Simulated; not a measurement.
# V2Sr2Se6, LDA with spin-orbit coupling: a self-consistent calculation at fixed positions

Program: an electronic-structure code (development build), plane waves with its own PAW datasets. The cell is a known structure type with other elements put in, at an estimated volume. It was generated, and needn't be a real material.

## Input

Lengths are in Å, energies in eV and positions fractional. Keys for the starting density, mixing and convergence are left out.

```yaml
crystal:
  lattice:
    - [3.446154, 5.968912, 0.0]
    - [-3.446154, 5.968912, 0.0]
    - [0.0, 0.0, 5.772739]
  atoms:
    - { symbol: V, position: [0.0, 0.0, 0.0] }
    - { symbol: V, position: [0.0, 0.0, 0.5] }
    - { symbol: Sr, position: [0.3333, 0.3334, 0.75] }
    - { symbol: Sr, position: [0.6666, 0.6667, 0.25] }
    - { symbol: Se, position: [0.1684, 0.1684, 0.25] }
    - { symbol: Se, position: [0.8316, 0.3368, 0.75] }
    - { symbol: Se, position: [0.6632, 0.1684, 0.25] }
    - { symbol: Se, position: [0.8316, 0.8316, 0.75] }
    - { symbol: Se, position: [0.1684, 0.6632, 0.25] }
    - { symbol: Se, position: [0.3368, 0.8316, 0.75] }
kpoints:
  mp_grid: { grid: [3, 3, 3], shift: [0.0, 0.0, 0.5] }
magnetization:
  noncollinear: true
  spin_orbit: true
scf:
  occupations: { method: gaussian, width: 0.1577 }
hamiltonian:
  pseudopotentials: { kind: paw_fr }
  xc: lda
total_charge: 1
basis:
  ecutwfc: 420
```

## Result

- Free energy: -44931.7782 eV per cell, -4493.1778 eV per atom (its zero depends on the PAW datasets)
- Energy extrapolated to zero smearing: -44931.7257 eV per cell
- Valence electrons: 141
- k-points at the start of the run: 8
- Spin: spinor wavefunctions, with every site's spin moment under 0.01 μB

Electrons near each atom are the smooth valence density's integral over a sphere (radii in Å: V 1.40, Sr 1.40, Se 1.40). The spheres may overlap, only waves up to 11 Å⁻¹ are summed, and the values aren't ionic charges.

| Atom | Electrons |
|---|---|
| V 1 | 12.39 |
| V 2 | 12.39 |
| Sr 3 | 7.87 |
| Sr 4 | 7.87 |
| Se 5 | 15.00 |
| Se 6 | 15.00 |
| Se 7 | 15.00 |
| Se 8 | 15.00 |
| Se 9 | 15.00 |
| Se 10 | 15.00 |

Long-wave Fourier components of the smooth valence density, as its integral over the cell times exp(-iG·r), in electrons:

| h k l | d, Å | Re | Im |
|---|---|---|---|
| 0 1 0 | 5.969 | 28.2 | 0.00 |
| 1 0 0 | 5.969 | 28.2 | 0.00 |
| 1 1 0 | 5.969 | 28.2 | 0.00 |
| 0 1 1 | 4.150 | -12.1 | 0.00 |
| 0 1 -1 | 4.150 | 12.1 | 0.00 |
| 1 0 1 | 4.150 | -12.1 | 0.00 |
| 1 0 -1 | 4.150 | 12.1 | 0.00 |
| 1 1 1 | 4.150 | 12.1 | 0.00 |
| 1 1 -1 | 4.150 | -12.1 | 0.00 |
| 1 -1 0 | 3.446 | 4.99 | 0.01 |
| 1 2 0 | 3.446 | 4.99 | 0.00 |
| 2 1 0 | 3.446 | 4.99 | 0.00 |
| 0 2 0 | 2.985 | -20.5 | 0.00 |
| 2 0 0 | 2.985 | -20.5 | 0.00 |

This state isn't known to be the ground state.
